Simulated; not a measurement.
# DyRh, PBE: a self-consistent calculation at fixed positions

Program: an electronic-structure code (development build), plane waves with its own PAW datasets. The cell matches entry 1524818 of the Crystallography Open Database, at 0.968 times its volume per atom.

## Input

Lengths are in Å, energies in eV and positions fractional. Keys for the starting density, mixing and convergence are left out.

```yaml
crystal:
  lattice:
    - [3.36594088, 0.0, 0.0]
    - [0.0, 3.36594088, 0.0]
    - [0.0, 0.0, 3.36594088]
  atoms:
    - { symbol: Dy, position: [0.0, 0.0, 0.0], spin: 0.0 }
    - { symbol: Rh, position: [0.5, 0.5, 0.5], spin: -3.01 }
kpoints:
  mp_grid: { grid: [5, 5, 5], shift: [0.0, 0.0, 0.0] }
magnetization:
  spin_polarized: true
scf:
  occupations: { method: fermi_dirac }
hamiltonian:
  pseudopotentials: { kind: paw }
  xc: pbe
basis:
  ecutwfc: 420
```

## Result

- Free energy: -17009.7948 eV per cell, -8504.8974 eV per atom (its zero depends on the PAW datasets)
- Valence electrons: 37
- Spin: collinear
- Total spin moment of the cell: about -4.9 μB

Electrons near each atom are the smooth valence density's integral over a sphere (radii in Å: Dy 1.40, Rh 1.40). The spheres may overlap, only waves up to 11 Å⁻¹ are summed, and the values aren't ionic charges. The spin moments are the program's own, from other spheres that don't overlap.

| Atom | Electrons | Spin moment, μB |
|---|---|---|
| Dy 1 | 17.98 | -4.80 |
| Rh 2 | 16.30 | -0.06 |

Long-wave Fourier components of the smooth valence density, as its integral over the cell times exp(-iG·r), in electrons:

| h k l | d, Å | Re | Im |
|---|---|---|---|
| 0 0 1 | 3.366 | 1.83 | 0.00 |
| 0 1 0 | 3.366 | 1.83 | 0.00 |
| 1 0 0 | 3.366 | 1.83 | 0.00 |
| 0 1 1 | 2.380 | 18.8 | 0.00 |
| 0 1 -1 | 2.380 | 18.8 | 0.00 |
| 1 0 1 | 2.380 | 18.8 | 0.00 |
| 1 0 -1 | 2.380 | 18.8 | 0.00 |
| 1 1 0 | 2.380 | 18.8 | 0.00 |
| 1 -1 0 | 2.380 | 18.8 | 0.00 |
| 1 1 1 | 1.943 | 1.97 | 0.00 |
| 1 1 -1 | 1.943 | 1.96 | 0.00 |
| 1 -1 1 | 1.943 | 1.96 | 0.00 |
| 1 -1 -1 | 1.943 | 1.96 | 0.00 |
| 0 0 2 | 1.683 | 11.5 | 0.00 |

This state isn't known to be the ground state. An open f shell has many self-consistent states, and a run often ends in a higher one.
